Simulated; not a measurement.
# Rb3Au3Sb2, PBEsol with spin-orbit coupling: a self-consistent calculation at fixed positions

Program: an electronic-structure code (development build), plane waves with its own PAW datasets. The cell is strained, with displaced atoms. It was generated, and needn't be a real material.

## Input

Lengths are in Å, energies in eV and positions fractional. Keys for the starting density, mixing and convergence are left out.

```yaml
crystal:
  lattice:
    - [3.191356, 5.559804, -0.045219]
    - [-3.266855, 5.603393, -0.078324]
    - [-3.204539, 1.802284, 7.031913]
  atoms:
    - { symbol: Rb, position: [0.500384, 0.999427, 0.510935] }
    - { symbol: Rb, position: [0.073417, 0.852609, 0.237858] }
    - { symbol: Rb, position: [0.91812, 0.180911, 0.748905] }
    - { symbol: Au, position: [0.498711, 0.500568, 0.004406] }
    - { symbol: Au, position: [0.997641, 0.500458, 0.004462] }
    - { symbol: Au, position: [0.506042, 0.994985, 0.998702] }
    - { symbol: Sb, position: [0.242127, 0.506716, 0.737241] }
    - { symbol: Sb, position: [0.757546, 0.495436, 0.252127] }
kpoints:
  mp_grid: { grid: [4, 4, 3], shift: [0.5, 0.0, 0.5] }
magnetization:
  noncollinear: true
  spin_orbit: true
scf:
  occupations: { method: fermi_dirac, width: 0.085 }
hamiltonian:
  pseudopotentials: { kind: paw_fr }
  xc: pbesol
basis:
  ecutwfc: 420
```

## Result

- Free energy: -61607.9359 eV per cell, -7700.9920 eV per atom (its zero depends on the PAW datasets)
- Energy extrapolated to zero smearing: -61607.9357 eV per cell
- Valence electrons: 114
- k-points at the start of the run: 24
- Spin: spinor wavefunctions, with every site's spin moment under 0.01 μB

Electrons near each atom are the smooth valence density's integral over a sphere (radii in Å: Rb 1.40, Au 1.40, Sb 1.40). The spheres may overlap, only waves up to 11 Å⁻¹ are summed, and the values aren't ionic charges.

| Atom | Electrons |
|---|---|
| Rb 1 | 7.44 |
| Rb 2 | 7.48 |
| Rb 3 | 7.48 |
| Au 4 | 17.89 |
| Au 5 | 17.91 |
| Au 6 | 17.85 |
| Sb 7 | 13.27 |
| Sb 8 | 13.39 |

Long-wave Fourier components of the smooth valence density, as its integral over the cell times exp(-iG·r), in electrons:

| h k l | d, Å | Re | Im |
|---|---|---|---|
| 0 0 1 | 7.067 | 43.8 | -0.32 |
| 1 1 0 | 5.426 | -11.8 | -0.92 |
| 0 1 1 | 5.407 | -10.8 | 1.33 |
| 1 0 0 | 5.373 | -9.81 | 1.05 |
| 0 1 0 | 5.008 | -27.1 | 0.08 |
| 1 0 -1 | 4.927 | -27.1 | 1.95 |
| 1 1 1 | 4.893 | -26.4 | -1.50 |
| 1 1 -1 | 3.887 | 7.43 | 0.27 |
| 1 0 1 | 3.831 | 7.77 | 0.54 |
| 0 1 2 | 3.819 | 7.61 | 2.98 |
| 0 0 2 | 3.534 | 14.7 | -4.13 |
| 0 1 -1 | 3.419 | -24.0 | 0.43 |
| 1 0 -2 | 3.375 | -24.6 | 0.56 |
| 1 1 2 | 3.341 | -22.9 | 0.51 |

This state isn't known to be the ground state.
